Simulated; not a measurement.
# Ho2Eu2, PBE +U: a self-consistent calculation at fixed positions

Program: an electronic-structure code (development build), plane waves with its own PAW datasets. The cell is a known structure type with other elements put in, at an estimated volume. It was generated, and needn't be a real material.

## Input

Lengths are in Å, energies in eV and positions fractional. Keys for the starting density, mixing and convergence are left out.

```yaml
crystal:
  lattice:
    - [3.14127433, 3.14127433, 6.28254866]
    - [-3.14127433, 3.14127433, 0.0]
    - [3.14127433, 3.14127433, 0.0]
  atoms:
    - { symbol: Ho, position: [0.0, 0.0, 0.0], spin: 4.0 }
    - { symbol: Ho, position: [0.5, 0.5, 0.0], spin: -4.0 }
    - { symbol: Eu, position: [0.0, 0.5, 0.5], spin: 7.0 }
    - { symbol: Eu, position: [0.5, 0.0, 0.5], spin: -7.0 }
kpoints:
  mp_grid: { grid: [3, 4, 5], shift: [0.5, 0.0, 0.5] }
magnetization:
  spin_polarized: true
scf:
  occupations: { method: cold, width: 0.1171 }
hamiltonian:
  pseudopotentials: { kind: paw }
  xc: pbe
  hubbard:
    projectors: all-electron-ortho-atomic
    sites:
      - { species: Eu, l: f, u_eff: 6.06 }
      - { species: Ho, l: f, u_eff: 7.2 }
basis:
  ecutwfc: 420
```

## Result

- Free energy: -40166.9402 eV per cell, -10041.7351 eV per atom (its zero depends on the PAW datasets)
- Energy extrapolated to zero smearing: -40166.9402 eV per cell
- Valence electrons: 76
- k-points at the start of the run: 24
- Spin: collinear
- Total spin moment of the cell: about 0.0 μB

Electrons near each atom are the smooth valence density's integral over a sphere (radii in Å: Ho 1.40, Eu 1.40). The spheres may overlap, only waves up to 11 Å⁻¹ are summed, and the values aren't ionic charges. The spin moments are the program's own, from other spheres that don't overlap.

| Atom | Electrons | Spin moment, μB |
|---|---|---|
| Ho 1 | 19.13 | 3.11 |
| Ho 2 | 19.13 | -3.11 |
| Eu 3 | 15.03 | 7.04 |
| Eu 4 | 15.03 | -7.04 |

Long-wave Fourier components of the smooth valence density, as its integral over the cell times exp(-iG·r), in electrons:

| h k l | d, Å | Re | Im |
|---|---|---|---|
| 1 1 0 | 3.627 | 7.95 | 0.00 |
| 1 -1 0 | 3.627 | 7.95 | 0.00 |
| 0 0 1 | 3.627 | 7.97 | 0.00 |
| 2 0 1 | 3.627 | 7.97 | 0.00 |
| 2 0 0 | 3.141 | 48.1 | 0.00 |
| 1 1 1 | 3.141 | 48.0 | 0.00 |
| 1 -1 1 | 3.141 | 48.0 | 0.00 |
| 1 -1 -1 | 2.221 | 35.7 | 0.00 |
| 0 2 0 | 2.221 | 35.8 | 0.00 |
| 1 1 -1 | 2.221 | 35.7 | 0.00 |
| 3 1 1 | 2.221 | 35.7 | 0.00 |
| 3 -1 1 | 2.221 | 35.7 | 0.00 |
| 2 0 2 | 2.221 | 35.7 | 0.00 |
| 0 2 1 | 1.894 | 6.74 | 0.00 |

This state isn't known to be the ground state. An open f shell has many self-consistent states, and a run often ends in a higher one.
